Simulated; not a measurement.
# Cl8Ag2Au2, a composed functional: a self-consistent calculation at fixed positions

Program: an electronic-structure code (development build), plane waves with its own PAW datasets. The cell is strained, with displaced atoms. It was generated, and needn't be a real material.

## Input

Lengths are in Å, energies in eV and positions fractional. Keys for the starting density, mixing and convergence are left out.

```yaml
crystal:
  lattice:
    - [0.007656, 4.02138, -0.008477]
    - [3.017507, -2.016333, 5.35561]
    - [10.012014, 2.041019, -5.374021]
  atoms:
    - { symbol: Cl, position: [0.28948, 0.131556, 0.179] }
    - { symbol: Cl, position: [0.835794, 0.381067, 0.347543] }
    - { symbol: Cl, position: [0.642508, 0.861811, 0.851581] }
    - { symbol: Cl, position: [0.144058, 0.587433, 0.647071] }
    - { symbol: Cl, position: [0.268162, 0.312589, 0.912595] }
    - { symbol: Cl, position: [0.345354, 0.177685, 0.580813] }
    - { symbol: Cl, position: [0.723118, 0.668164, 0.092451] }
    - { symbol: Cl, position: [0.747458, 0.837549, 0.405863] }
    - { symbol: Ag, position: [0.720677, 0.228395, 0.759729] }
    - { symbol: Ag, position: [0.227342, 0.759516, 0.255004] }
    - { symbol: Au, position: [0.995605, 0.983729, 0.008847] }
    - { symbol: Au, position: [0.509867, 0.509272, 0.500419] }
kpoints:
  mp_grid: { grid: [5, 3, 2], shift: [0.5, 0.0, 0.0] }
magnetization:
  spin_polarized: false
scf:
  occupations: { method: fermi_dirac }
  lower_state_search: "off"
hamiltonian:
  pseudopotentials: { kind: paw }
  xc: { exchange: rpbe, correlation: lda }
total_charge: 1
basis:
  ecutwfc: 420
```

## Result

- Free energy: -50636.4712 eV per cell, -4219.7059 eV per atom (its zero depends on the PAW datasets)
- Energy extrapolated to zero smearing: -50636.3643 eV per cell
- Valence electrons: 131
- k-points at the start of the run: 16
- Spin: not polarised

Electrons near each atom are the smooth valence density's integral over a sphere (radii in Å: Cl 1.28, Ag 1.40, Au 1.40). The spheres may overlap, only waves up to 11 Å⁻¹ are summed, and the values aren't ionic charges.

| Atom | Electrons |
|---|---|
| Cl 1 | 6.15 |
| Cl 2 | 6.25 |
| Cl 3 | 6.16 |
| Cl 4 | 6.33 |
| Cl 5 | 6.28 |
| Cl 6 | 6.28 |
| Cl 7 | 6.35 |
| Cl 8 | 6.28 |
| Ag 9 | 17.88 |
| Ag 10 | 17.89 |
| Au 11 | 17.93 |
| Au 12 | 18.17 |

Long-wave Fourier components of the smooth valence density, as its integral over the cell times exp(-iG·r), in electrons:

| h k l | d, Å | Re | Im |
|---|---|---|---|
| 0 0 1 | 11.355 | -0.59 | -2.41 |
| 0 1 0 | 6.144 | 2.20 | 1.40 |
| 0 0 2 | 5.678 | 0.58 | 2.37 |
| 0 1 1 | 5.453 | 63.0 | -0.21 |
| 0 1 -1 | 5.356 | 1.58 | 1.19 |
| 0 1 2 | 4.215 | -2.84 | 3.55 |
| 0 1 -2 | 4.126 | -4.02 | 1.64 |
| 0 0 3 | 3.785 | -1.96 | 1.16 |
| 1 0 1 | 3.774 | 2.93 | -7.08 |
| 1 -1 0 | 3.772 | 7.97 | -5.49 |
| 1 -1 1 | 3.770 | -1.55 | -2.35 |
| 1 0 0 | 3.760 | -3.18 | 1.39 |
| 1 0 2 | 3.426 | -13.9 | 0.48 |
| 1 -1 -1 | 3.415 | 16.3 | 4.06 |

This state isn't known to be the ground state.
